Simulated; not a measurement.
# Ni2Sn2Ca2, PBE: a self-consistent calculation at fixed positions

Program: an electronic-structure code (development build), plane waves with its own PAW datasets. The cell is a known structure type with other elements put in, then strained and with its atoms displaced. It was generated, and needn't be a real material.

## Input

Lengths are in Å, energies in eV and positions fractional. Keys for the starting density, mixing and convergence are left out.

```yaml
crystal:
  lattice:
    - [-2.234147, 3.512432, 3.785132]
    - [4.506221, -0.048723, 0.066456]
    - [2.157332, 3.513448, -3.830548]
  atoms:
    - { symbol: Ni, position: [0.932067, 0.745566, 0.546889], spin: 2, spin_axis: [0.4104, 0.90726, -0.09199] }
    - { symbol: Ni, position: [0.475369, 0.675076, 0.119631], spin: 2, spin_axis: [0.25926, 0.86486, 0.42989] }
    - { symbol: Sn, position: [0.28899, 0.001614, 0.297338] }
    - { symbol: Sn, position: [0.732254, 0.947733, 0.681032] }
    - { symbol: Ca, position: [0.306008, 0.283491, 0.721728] }
    - { symbol: Ca, position: [0.908354, 0.37143, 0.154154] }
kpoints:
  mp_grid: { grid: [4, 5, 4], shift: [0.0, 0.5, 0.5] }
magnetization:
  noncollinear: true
  spin_orbit: false
scf:
  occupations: { method: fermi_dirac }
hamiltonian:
  pseudopotentials: { kind: paw }
  xc: pbe
basis:
  ecutwfc: 420
```

## Result

- Free energy: -27362.1041 eV per cell, -4560.3507 eV per atom (its zero depends on the PAW datasets)
- Energy extrapolated to zero smearing: -27362.0446 eV per cell
- Valence electrons: 84
- k-points at the start of the run: 40
- Spin: spinor wavefunctions, with every site's spin moment under 0.01 μB

Electrons near each atom are the smooth valence density's integral over a sphere (radii in Å: Ni 1.38, Sn 1.40, Ca 1.40). The spheres may overlap, only waves up to 11 Å⁻¹ are summed, and the values aren't ionic charges.

| Atom | Electrons |
|---|---|
| Ni 1 | 18.06 |
| Ni 2 | 17.45 |
| Sn 3 | 12.56 |
| Sn 4 | 12.71 |
| Ca 5 | 8.60 |
| Ca 6 | 8.58 |

Long-wave Fourier components of the smooth valence density, as its integral over the cell times exp(-iG·r), in electrons:

| h k l | d, Å | Re | Im |
|---|---|---|---|
| 0 0 1 | 5.215 | -8.78 | -5.68 |
| 1 0 0 | 5.151 | -1.39 | 1.36 |
| 0 1 0 | 3.936 | 5.96 | 20.2 |
| 1 0 -1 | 3.840 | -7.21 | -14.3 |
| 1 -1 -1 | 3.836 | -5.58 | 9.01 |
| 1 -1 0 | 3.829 | 10.5 | 1.05 |
| 0 1 1 | 3.755 | -9.41 | -1.41 |
| 1 0 1 | 3.512 | -30.4 | 2.71 |
| 0 1 -1 | 2.756 | -14.8 | -11.3 |
| 1 1 0 | 2.709 | -8.31 | -1.56 |
| 2 -1 -1 | 2.669 | -7.27 | -7.77 |
| 1 -1 -2 | 2.661 | -13.9 | -1.40 |
| 1 -1 1 | 2.654 | -5.58 | 30.7 |
| 0 0 2 | 2.608 | -5.57 | -27.4 |

This state isn't known to be the ground state.
